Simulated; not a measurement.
# NiV2Se4, a composed functional: a self-consistent calculation at fixed positions

Program: an electronic-structure code (development build), plane waves with its own PAW datasets. The cell is strained, with displaced atoms. It was generated, and needn't be a real material.

## Input

Lengths are in Å, energies in eV and positions fractional. Keys for the starting density, mixing and convergence are left out.

```yaml
crystal:
  lattice:
    - [-0.001504, 3.45952, 0.057294]
    - [3.047704, -1.731104, -0.060687]
    - [0.420433, -0.192602, -11.529759]
  atoms:
    - { symbol: Ni, position: [0.902787, 0.949341, 0.001088] }
    - { symbol: V, position: [0.917817, 0.96162, 0.732695] }
    - { symbol: V, position: [0.070546, 0.113221, 0.24023] }
    - { symbol: Se, position: [0.312875, 0.64249, 0.641868] }
    - { symbol: Se, position: [0.737443, 0.407449, 0.347443] }
    - { symbol: Se, position: [0.428381, 0.638334, 0.111809] }
    - { symbol: Se, position: [0.532309, 0.287633, 0.908082] }
kpoints:
  mp_grid: { grid: [6, 6, 2], shift: [0.5, 0.5, 0.5] }
magnetization:
  spin_polarized: false
scf:
  occupations: { method: fermi_dirac, width: 0.0496 }
  lower_state_search: "off"
hamiltonian:
  pseudopotentials: { kind: paw }
  xc: { exchange: r2scan, correlation: pbesol }
basis:
  ecutwfc: 500
```

## Result

- Free energy: -33627.6132 eV per cell, -4803.9447 eV per atom (its zero depends on the PAW datasets)
- Energy extrapolated to zero smearing: -33627.5873 eV per cell
- Valence electrons: 108
- k-points at the start of the run: 36
- Spin: not polarised

Electrons near each atom are the smooth valence density's integral over a sphere (radii in Å: Ni 1.38, V 1.40, Se 1.40). The spheres may overlap, only waves up to 11 Å⁻¹ are summed, and the values aren't ionic charges.

| Atom | Electrons |
|---|---|
| Ni 1 | 18.78 |
| V 2 | 12.55 |
| V 3 | 12.74 |
| Se 4 | 15.56 |
| Se 5 | 15.36 |
| Se 6 | 16.02 |
| Se 7 | 15.45 |

Long-wave Fourier components of the smooth valence density, as its integral over the cell times exp(-iG·r), in electrons:

| h k l | d, Å | Re | Im |
|---|---|---|---|
| 0 0 1 | 11.520 | 23.1 | -2.36 |
| 0 0 2 | 5.760 | -5.37 | -5.56 |
| 0 0 3 | 3.840 | 31.2 | 3.97 |
| 0 1 0 | 3.044 | 1.78 | 1.03 |
| 1 0 0 | 3.007 | 0.38 | 6.68 |
| 1 -1 0 | 3.006 | 21.7 | 8.13 |
| 0 1 1 | 2.978 | 6.65 | 6.25 |
| 1 -1 -1 | 2.946 | 23.6 | 3.70 |
| 1 0 -1 | 2.914 | -7.14 | 7.85 |
| 0 1 -1 | 2.909 | 21.9 | -7.48 |
| 1 0 1 | 2.906 | 2.45 | 2.97 |
| 0 0 4 | 2.880 | -6.44 | 7.11 |
| 1 -1 1 | 2.872 | 18.4 | 0.77 |
| 0 1 2 | 2.745 | 31.3 | 4.84 |

This state isn't known to be the ground state.
